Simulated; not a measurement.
# Ba2Mn2Ge2N2, PBE +U: a self-consistent calculation at fixed positions

Program: an electronic-structure code (development build), plane waves with its own PAW datasets. The cell is a known structure type with other elements put in, at an estimated volume. It was generated, and needn't be a real material.

## Input

Lengths are in Å, energies in eV and positions fractional. Keys for the starting density, mixing and convergence are left out.

```yaml
crystal:
  lattice:
    - [2.21596883, 3.83816847, 5.32062189]
    - [-2.21596883, 3.83816847, 0.0]
    - [2.21596883, 3.83816847, -5.32062189]
  atoms:
    - { symbol: Ba, position: [0.0, 0.0, 0.0] }
    - { symbol: Ba, position: [0.5, 0.0, 0.5] }
    - { symbol: Mn, position: [0.103085, 0.66666, 0.563585] }
    - { symbol: Mn, position: [0.603085, 0.66666, 0.063585] }
    - { symbol: Ge, position: [0.394215, 0.33334, 0.939115] }
    - { symbol: Ge, position: [0.894215, 0.33334, 0.439115] }
    - { symbol: "N", position: [0.268485, 0.66666, 0.398185] }
    - { symbol: "N", position: [0.768485, 0.66666, 0.898185] }
kpoints:
  mp_grid: { grid: [3, 5, 3], shift: [0.0, 0.0, 0.0] }
magnetization:
  spin_polarized: true
scf:
  occupations: { method: gaussian, width: 0.0935 }
hamiltonian:
  pseudopotentials: { kind: paw }
  xc: pbe
  hubbard:
    projectors: all-electron-ortho-atomic
    sites: [{ species: Mn, l: d, u_eff: 2.4 }]
    double_counting: amf
basis:
  ecutwfc: 420
```

## Result

- Free energy: -29056.6016 eV per cell, -3632.0752 eV per atom (its zero depends on the PAW datasets)
- Energy extrapolated to zero smearing: -29056.5928 eV per cell
- Valence electrons: 88
- k-points at the start of the run: 23
- Spin: collinear
- Total spin moment of the cell: about 2.9 μB

Electrons near each atom are the smooth valence density's integral over a sphere (radii in Å: Ba 1.40, Mn 1.40, Ge 1.40, N 1.02). The spheres may overlap, only waves up to 11 Å⁻¹ are summed, and the values aren't ionic charges. The spin moments are the program's own, from other spheres that don't overlap.

| Atom | Electrons | Spin moment, μB |
|---|---|---|
| Ba 1 | 7.42 | 0.01 |
| Ba 2 | 7.42 | 0.01 |
| Mn 3 | 14.80 | 0.78 |
| Mn 4 | 14.80 | 0.78 |
| Ge 5 | 12.84 | 0.04 |
| Ge 6 | 12.84 | 0.04 |
| N 7 | 4.77 | 0.11 |
| N 8 | 4.77 | 0.11 |

Long-wave Fourier components of the smooth valence density, as its integral over the cell times exp(-iG·r), in electrons:

| h k l | d, Å | Re | Im |
|---|---|---|---|
| 1 0 -1 | 5.321 | -29.1 | 6.22 |
| 1 0 1 | 3.838 | -16.7 | 8.42 |
| 0 1 0 | 3.838 | -16.7 | 8.42 |
| 1 1 1 | 3.838 | -16.7 | -8.42 |
| 0 0 2 | 3.113 | 38.5 | 5.36 |
| 2 0 0 | 3.113 | 10.8 | 0.50 |
| 0 1 2 | 3.113 | 10.8 | -0.49 |
| 1 1 -1 | 3.113 | 10.8 | 0.50 |
| 1 -1 -1 | 3.113 | 38.5 | -5.35 |
| 2 1 0 | 3.113 | 38.5 | -5.35 |
| 2 0 -2 | 2.660 | 37.1 | 6.61 |
| 2 1 2 | 2.216 | 39.8 | 0.00 |
| 1 -1 1 | 2.216 | 39.8 | 0.00 |
| 1 2 1 | 2.216 | 39.8 | 0.00 |

This state isn't known to be the ground state.
